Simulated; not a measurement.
# Pd12V4, a composed functional: a self-consistent calculation at fixed positions

Program: an electronic-structure code (development build), plane waves with its own PAW datasets. The cell is a known structure type with other elements put in, at an estimated volume. It was generated, and needn't be a real material.

## Input

Lengths are in Å, energies in eV and positions fractional. Keys for the starting density, mixing and convergence are left out.

```yaml
crystal:
  lattice:
    - [5.884121, 0.0, 0.0]
    - [0.0, 7.336674, 0.0]
    - [0.0, 0.0, 5.090834]
  atoms:
    - { symbol: Pd, position: [0.0264, 0.25, 0.87] }
    - { symbol: Pd, position: [0.4736, 0.75, 0.37] }
    - { symbol: Pd, position: [0.5264, 0.25, 0.63] }
    - { symbol: Pd, position: [0.9736, 0.75, 0.13] }
    - { symbol: V, position: [0.8834, 0.25, 0.455] }
    - { symbol: V, position: [0.6166, 0.75, 0.955] }
    - { symbol: V, position: [0.3834, 0.25, 0.045] }
    - { symbol: V, position: [0.1166, 0.75, 0.545] }
    - { symbol: Pd, position: [0.1763, 0.0636, 0.3373] }
    - { symbol: Pd, position: [0.3237, 0.9364, 0.8373] }
    - { symbol: Pd, position: [0.6763, 0.4364, 0.1627] }
    - { symbol: Pd, position: [0.8237, 0.5636, 0.6627] }
    - { symbol: Pd, position: [0.8237, 0.9364, 0.6627] }
    - { symbol: Pd, position: [0.6763, 0.0636, 0.1627] }
    - { symbol: Pd, position: [0.3237, 0.5636, 0.8373] }
    - { symbol: Pd, position: [0.1763, 0.4364, 0.3373] }
kpoints:
  mp_grid: { grid: [3, 3, 4], shift: [0.5, 0.0, 0.5] }
magnetization:
  spin_polarized: false
scf:
  occupations: { method: fermi_dirac, width: 0.0208 }
  lower_state_search: "off"
hamiltonian:
  pseudopotentials: { kind: paw }
  xc: { exchange: rpbe, correlation: pbe }
basis:
  ecutwfc: 420
```

## Result

- Free energy: -95429.0731 eV per cell, -5964.3171 eV per atom (its zero depends on the PAW datasets)
- Energy extrapolated to zero smearing: -95429.0604 eV per cell
- Valence electrons: 268
- k-points at the start of the run: 8
- Spin: not polarised

Electrons near each atom are the smooth valence density's integral over a sphere (radii in Å: Pd 1.40, V 1.40). The spheres may overlap, only waves up to 11 Å⁻¹ are summed, and the values aren't ionic charges.

| Atom | Electrons |
|---|---|
| Pd 1 | 17.57 |
| Pd 2 | 17.57 |
| Pd 3 | 17.57 |
| Pd 4 | 17.57 |
| V 5 | 13.37 |
| V 6 | 13.37 |
| V 7 | 13.37 |
| V 8 | 13.37 |
| Pd 9 | 17.65 |
| Pd 10 | 17.65 |
| Pd 11 | 17.65 |
| Pd 12 | 17.65 |
| Pd 13 | 17.65 |
| Pd 14 | 17.65 |
| Pd 15 | 17.65 |
| Pd 16 | 17.65 |

Long-wave Fourier components of the smooth valence density, as the integral over the cell of the density times exp(-iG·r), in electrons:

| h k l | d, Å | Re | Im |
|---|---|---|---|
| 0 1 1 | 4.183 | -7.58 | 0.00 |
| 0 1 -1 | 4.183 | 7.58 | 0.00 |
| 1 0 1 | 3.850 | -16.3 | 0.00 |
| 1 0 -1 | 3.850 | -16.3 | 0.00 |
| 0 2 0 | 3.668 | -17.0 | 0.00 |
| 1 1 1 | 3.409 | -10.5 | 0.00 |
| 1 1 -1 | 3.409 | -10.5 | 0.00 |
| 1 -1 1 | 3.409 | 10.5 | 0.00 |
| 1 -1 -1 | 3.409 | 10.5 | 0.00 |
| 2 0 0 | 2.942 | -8.18 | 0.00 |
| 2 1 0 | 2.731 | -10.0 | 0.00 |
| 2 -1 0 | 2.731 | 10.0 | 0.00 |
| 1 2 1 | 2.656 | -20.0 | 0.00 |
| 1 2 -1 | 2.656 | -20.0 | 0.00 |

This state isn't known to be the ground state.
